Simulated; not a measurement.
# LuSe, r2SCAN50: a self-consistent calculation at fixed positions

Program: an electronic-structure code (development build), plane waves with its own PAW datasets. The cell is a known structure type with other elements put in, at an estimated volume. It was generated, and needn't be a real material.

## Input

Lengths are in Å, energies in eV and positions fractional. Keys for the starting density, mixing and convergence are left out.

```yaml
crystal:
  lattice:
    - [0.0, 2.794271, 2.794271]
    - [2.794271, 0.0, 2.794271]
    - [2.794271, 2.794271, 0.0]
  atoms:
    - { symbol: Lu, position: [0.0, 0.0, 0.0] }
    - { symbol: Se, position: [0.5, 0.5, 0.5] }
kpoints:
  mp_grid: { grid: [3, 3, 3], shift: [0, 0, 0] }
magnetization:
  spin_polarized: false
scf:
  occupations: { method: fermi_dirac, width: 0.067 }
hamiltonian:
  pseudopotentials: { kind: paw }
  xc: r2scan50
basis:
  ecutwfc: 500
```

## Result

The hybrid ran on the mesh above. Its free energy and density were then corrected to a 6×6×6 mesh, by adding the change that an r2SCAN run showed between the two meshes.

- Free energy: -20214.8283 eV per cell, -10107.4142 eV per atom (its zero depends on the PAW datasets)
- Valence electrons: 41
- k-points at the start of the run: 4
- Spin: not polarised

Electrons near each atom are the smooth valence density's integral over a sphere (radii in Å: Lu 1.40, Se 1.40). The spheres may overlap, only waves up to 11 Å⁻¹ are summed, and the values aren't ionic charges.

| Atom | Electrons |
|---|---|
| Lu 1 | 22.85 |
| Se 2 | 15.31 |

Long-wave Fourier components of the smooth valence density, as its integral over the cell times exp(-iG·r), in electrons:

| h k l | d, Å | Re | Im |
|---|---|---|---|
| 0 0 1 | 3.227 | 6.43 | 0.00 |
| 0 1 0 | 3.227 | 6.43 | 0.00 |
| 1 0 0 | 3.227 | 6.43 | 0.00 |
| 1 1 1 | 3.227 | 6.43 | 0.00 |
| 0 1 1 | 2.794 | 26.8 | 0.00 |
| 1 0 1 | 2.794 | 26.8 | 0.00 |
| 1 1 0 | 2.794 | 26.8 | 0.00 |
| 1 2 1 | 1.976 | 20.1 | 0.00 |
| 2 1 1 | 1.976 | 20.1 | 0.00 |
| 0 1 -1 | 1.976 | 20.1 | 0.00 |
| 1 0 -1 | 1.976 | 20.1 | 0.00 |
| 1 1 2 | 1.976 | 20.1 | 0.00 |
| 1 -1 0 | 1.976 | 20.1 | 0.00 |
| 0 1 2 | 1.685 | 3.88 | 0.00 |

This state isn't known to be the ground state.
